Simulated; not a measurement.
# F6PdIn, r2SCAN: a self-consistent calculation at fixed positions

Program: an electronic-structure code (development build), plane waves with its own PAW datasets. The cell is a known structure type with other elements put in, then strained and with its atoms displaced. It was generated, and needn't be a real material.

## Input

Lengths are in Å, energies in eV and positions fractional. Keys for the starting density, mixing and convergence are left out.

```yaml
crystal:
  lattice:
    - [5.056932, -0.02799, -0.011565]
    - [-2.482341, 4.442633, 0.039699]
    - [0.070706, -2.605309, 4.710649]
  atoms:
    - { symbol: F, position: [0.260499, 0.878338, 0.741175] }
    - { symbol: F, position: [0.756944, 0.174738, 0.29714] }
    - { symbol: F, position: [0.586549, 0.446205, 0.722663] }
    - { symbol: F, position: [0.395375, 0.530525, 0.24099] }
    - { symbol: F, position: [0.870675, 0.145112, 0.742925] }
    - { symbol: F, position: [0.135202, 0.868928, 0.267681] }
    - { symbol: Pd, position: [0.98002, 0.977695, 0.987756] }
    - { symbol: In, position: [0.497338, 0.992557, 0.501293] }
kpoints:
  mp_grid: { grid: [4, 5, 4], shift: [0.5, 0.0, 0.0] }
magnetization:
  spin_polarized: false
scf:
  occupations: { method: cold, width: 0.0797 }
  lower_state_search: "off"
hamiltonian:
  pseudopotentials: { kind: paw }
  xc: r2scan
basis:
  ecutwfc: 500
```

## Result

- Free energy: -17452.2479 eV per cell, -2181.5310 eV per atom (its zero depends on the PAW datasets)
- Energy extrapolated to zero smearing: -17452.2457 eV per cell
- Valence electrons: 73
- k-points at the start of the run: 40
- Spin: not polarised

Electrons near each atom are the smooth valence density's integral over a sphere (radii in Å: F 0.96, Pd 1.40, In 1.40). The spheres may overlap, only waves up to 11 Å⁻¹ are summed, and the values aren't ionic charges.

| Atom | Electrons |
|---|---|
| F 1 | 6.82 |
| F 2 | 6.78 |
| F 3 | 6.76 |
| F 4 | 6.73 |
| F 5 | 6.76 |
| F 6 | 6.77 |
| Pd 7 | 16.91 |
| In 8 | 13.04 |

Long-wave Fourier components of the smooth valence density, as its integral over the cell times exp(-iG·r), in electrons:

| h k l | d, Å | Re | Im |
|---|---|---|---|
| 0 0 1 | 4.731 | 0.69 | 1.37 |
| 1 0 0 | 4.266 | 2.36 | 0.85 |
| 1 -1 0 | 4.215 | 1.07 | -1.22 |
| 0 1 -1 | 4.122 | 0.37 | 0.19 |
| 0 1 0 | 3.892 | 25.3 | -0.16 |
| 1 -1 1 | 3.688 | 27.1 | 1.36 |
| 1 0 -1 | 3.645 | 25.2 | -0.23 |
| 1 0 1 | 2.840 | 14.4 | -0.07 |
| 1 -1 -1 | 2.791 | 15.4 | -0.51 |
| 0 1 -2 | 2.662 | 13.3 | -2.04 |
| 1 1 -1 | 2.547 | 4.08 | 3.04 |
| 1 -2 1 | 2.540 | 1.76 | -1.92 |
| 2 -1 0 | 2.528 | 1.54 | 0.59 |
| 0 1 1 | 2.481 | 4.65 | 4.34 |

This state isn't known to be the ground state.
